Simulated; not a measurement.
# RbAl, PBE: a self-consistent calculation at fixed positions

Program: an electronic-structure code (development build), plane waves with its own PAW datasets. The cell is a known structure type with other elements put in, at an estimated volume. It was generated, and needn't be a real material.

## Input

Lengths are in Å, energies in eV and positions fractional. Keys for the starting density, mixing and convergence are left out.

```yaml
crystal:
  lattice:
    - [3.765559, 0.0, 0.0]
    - [0.0, 3.765559, 0.0]
    - [0.0, 0.0, 3.765559]
  atoms:
    - { symbol: Rb, position: [0.5, 0.5, 0.5] }
    - { symbol: Al, position: [0.0, 0.0, 0.0] }
kpoints:
  mp_grid: { grid: [5, 5, 5], shift: [0.5, 0.5, 0.5] }
magnetization:
  spin_polarized: false
scf:
  occupations: { method: fermi_dirac }
  lower_state_search: "off"
hamiltonian:
  pseudopotentials: { kind: paw }
  xc: pbe
basis:
  ecutwfc: 420
```

## Result

- Free energy: -3802.9436 eV per cell, -1901.4718 eV per atom (its zero depends on the PAW datasets)
- Energy extrapolated to zero smearing: -3802.9164 eV per cell
- Valence electrons: 12
- k-points at the start of the run: 10
- Spin: not polarised

Electrons near each atom are the smooth valence density's integral over a sphere (radii in Å: Rb 1.40, Al 1.40). The spheres may overlap, only waves up to 11 Å⁻¹ are summed, and the values aren't ionic charges.

| Atom | Electrons |
|---|---|
| Rb 1 | 7.58 |
| Al 2 | 1.81 |

Long-wave Fourier components of the smooth valence density, as its integral over the cell times exp(-iG·r), in electrons:

| h k l | d, Å | Re | Im |
|---|---|---|---|
| 0 0 1 | 3.766 | -4.27 | 0.00 |
| 0 1 0 | 3.766 | -4.27 | 0.00 |
| 1 0 0 | 3.766 | -4.27 | 0.00 |
| 0 1 1 | 2.663 | 3.69 | 0.00 |
| 0 1 -1 | 2.663 | 3.69 | 0.00 |
| 1 0 1 | 2.663 | 3.69 | 0.00 |
| 1 0 -1 | 2.663 | 3.69 | 0.00 |
| 1 1 0 | 2.663 | 3.69 | 0.00 |
| 1 -1 0 | 2.663 | 3.69 | 0.00 |
| 1 1 1 | 2.174 | -2.42 | 0.00 |
| 1 1 -1 | 2.174 | -2.42 | 0.00 |
| 1 -1 1 | 2.174 | -2.42 | 0.00 |
| 1 -1 -1 | 2.174 | -2.42 | 0.00 |
| 0 0 2 | 1.883 | 1.41 | 0.00 |

This state isn't known to be the ground state.
